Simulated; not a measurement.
# Zn13Fe, a composed functional: a self-consistent calculation at fixed positions

Program: an electronic-structure code (development build), plane waves with its own PAW datasets. The cell matches entry 2010723 of the Crystallography Open Database, at 1.023 times its volume per atom.

## Input

Lengths are in Å, energies in eV and positions fractional. Keys for the starting density, mixing and convergence are left out.

```yaml
crystal:
  lattice:
    - [3.659905, 3.828199, 4.064622]
    - [3.659905, -3.828199, 4.064622]
    - [3.088568, 0.0, -4.064622]
  atoms:
    - { symbol: Zn, position: [0.0, 0.0, 0.0] }
    - { symbol: Fe, position: [0.0, 0.0, 0.5] }
    - { symbol: Zn, position: [0.61406, 0.61406, 0.93392] }
    - { symbol: Zn, position: [0.38594, 0.38594, 0.06608] }
    - { symbol: Zn, position: [0.22002, 0.22002, 0.37074] }
    - { symbol: Zn, position: [0.77998, 0.77998, 0.62926] }
    - { symbol: Zn, position: [0.37112, 0.78158, 0.3187] }
    - { symbol: Zn, position: [0.21842, 0.62888, 0.6813] }
    - { symbol: Zn, position: [0.62888, 0.21842, 0.6813] }
    - { symbol: Zn, position: [0.78158, 0.37112, 0.3187] }
    - { symbol: Zn, position: [0.3544, 0.9965, 0.8023] }
    - { symbol: Zn, position: [0.0035, 0.6456, 0.1977] }
    - { symbol: Zn, position: [0.6456, 0.0035, 0.1977] }
    - { symbol: Zn, position: [0.9965, 0.3544, 0.8023] }
kpoints:
  mp_grid: { grid: [3, 3, 4], shift: [0.0, 0.0, 0.0] }
magnetization:
  spin_polarized: false
scf:
  occupations: { method: fermi_dirac, width: 0.0127 }
  lower_state_search: "off"
hamiltonian:
  pseudopotentials: { kind: paw }
  xc:
    exchange: { pbe: { weight: 1.0, kappa: 1.056, mu: 0.1524 } }
    correlation: pbe
basis:
  ecutwfc: 420
```

## Result

- Free energy: -47230.2560 eV per cell, -3373.5897 eV per atom (its zero depends on the PAW datasets)
- Energy extrapolated to zero smearing: -47230.2528 eV per cell
- Valence electrons: 172
- k-points at the start of the run: 14
- Spin: not polarised

Electrons near each atom are the smooth valence density's integral over a sphere (radii in Å: Zn 1.40, Fe 1.40). The spheres may overlap, only waves up to 11 Å⁻¹ are summed, and the values aren't ionic charges.

| Atom | Electrons |
|---|---|
| Zn 1 | 11.38 |
| Fe 2 | 15.88 |
| Zn 3 | 11.36 |
| Zn 4 | 11.36 |
| Zn 5 | 11.26 |
| Zn 6 | 11.26 |
| Zn 7 | 11.26 |
| Zn 8 | 11.26 |
| Zn 9 | 11.26 |
| Zn 10 | 11.26 |
| Zn 11 | 11.34 |
| Zn 12 | 11.34 |
| Zn 13 | 11.34 |
| Zn 14 | 11.34 |

Long-wave Fourier components of the smooth valence density, as its integral over the cell times exp(-iG·r), in electrons:

| h k l | d, Å | Re | Im |
|---|---|---|---|
| 1 0 0 | 6.236 | 11.1 | 0.00 |
| 0 1 0 | 6.236 | 11.1 | 0.00 |
| 1 1 0 | 5.373 | 7.40 | 0.00 |
| 0 0 1 | 5.015 | -3.01 | 0.00 |
| 1 0 -1 | 4.133 | -12.8 | 0.00 |
| 0 1 -1 | 4.133 | -12.8 | 0.00 |
| 1 1 -1 | 4.065 | -8.76 | 0.00 |
| 1 -1 0 | 3.828 | 4.54 | 0.00 |
| 0 1 1 | 3.716 | -12.9 | 0.00 |
| 1 0 1 | 3.716 | -12.9 | 0.00 |
| 1 1 1 | 3.366 | -1.99 | 0.00 |
| 2 1 0 | 3.245 | 4.77 | 0.00 |
| 1 2 0 | 3.245 | 4.77 | 0.00 |
| 2 0 0 | 3.118 | 2.81 | 0.00 |

This state isn't known to be the ground state.
